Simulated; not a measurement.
# SnSe4Cu2Hg, PBE: a self-consistent calculation at fixed positions

Program: an electronic-structure code (development build), plane waves with its own PAW datasets. The cell is strained, with displaced atoms. It was generated, and needn't be a real material.

## Input

Lengths are in Å, energies in eV and positions fractional. Keys for the starting density, mixing and convergence are left out.

```yaml
crystal:
  lattice:
    - [0.106549, 5.856453, -0.030178]
    - [5.809659, 0.106549, 0.010045]
    - [2.948265, 3.011059, -5.713374]
  atoms:
    - { symbol: Sn, position: [0.511116, 0.489297, 0.990547] }
    - { symbol: Se, position: [0.39661, 0.399167, 0.727702] }
    - { symbol: Se, position: [0.563483, 0.122706, 0.265868] }
    - { symbol: Se, position: [0.941227, 0.885973, 0.672462] }
    - { symbol: Se, position: [0.140781, 0.58758, 0.26961] }
    - { symbol: Cu, position: [0.768895, 0.257077, 0.492863] }
    - { symbol: Cu, position: [0.202193, 0.698195, 0.512521] }
    - { symbol: Hg, position: [0.992813, 0.00504, 0.993276] }
kpoints:
  mp_grid: { grid: [4, 4, 3], shift: [0.5, 0.5, 0.5] }
magnetization:
  spin_polarized: false
scf:
  occupations: { method: fermi_dirac }
  lower_state_search: "off"
hamiltonian:
  pseudopotentials: { kind: paw }
  xc: pbe
basis:
  ecutwfc: 420
```

## Result

- Free energy: -54964.9405 eV per cell, -6870.6176 eV per atom (its zero depends on the PAW datasets)
- Energy extrapolated to zero smearing: -54964.9347 eV per cell
- Valence electrons: 136
- k-points at the start of the run: 24
- Spin: not polarised

Electrons near each atom are the smooth valence density's integral over a sphere (radii in Å: Sn 1.40, Se 1.40, Cu 1.40, Hg 1.40). The spheres may overlap, only waves up to 11 Å⁻¹ are summed, and the values aren't ionic charges.

| Atom | Electrons |
|---|---|
| Sn 1 | 12.47 |
| Se 2 | 15.15 |
| Se 3 | 15.14 |
| Se 4 | 15.30 |
| Se 5 | 15.24 |
| Cu 6 | 18.49 |
| Cu 7 | 19.09 |
| Hg 8 | 18.52 |

Long-wave Fourier components of the smooth valence density, as its integral over the cell times exp(-iG·r), in electrons:

| h k l | d, Å | Re | Im |
|---|---|---|---|
| 0 0 1 | 5.703 | -17.8 | 0.40 |
| 1 0 1 | 5.230 | -5.26 | 5.29 |
| 1 0 0 | 5.186 | 10.6 | -6.49 |
| 0 1 0 | 5.183 | -3.22 | -3.69 |
| 0 1 1 | 5.167 | 4.66 | -3.73 |
| 1 1 1 | 4.200 | -5.20 | 0.70 |
| 1 -1 0 | 4.049 | -6.65 | -3.19 |
| 1 1 2 | 3.389 | 57.9 | -37.0 |
| 1 1 0 | 3.374 | 52.6 | 50.5 |
| 1 -1 1 | 3.317 | 50.9 | 43.3 |
| 1 -1 -1 | 3.286 | 44.9 | -42.9 |
| 1 0 2 | 3.204 | 15.9 | 3.40 |
| 0 1 -1 | 3.186 | 11.4 | -2.37 |
| 0 1 2 | 3.175 | 12.6 | -2.12 |

This state isn't known to be the ground state.
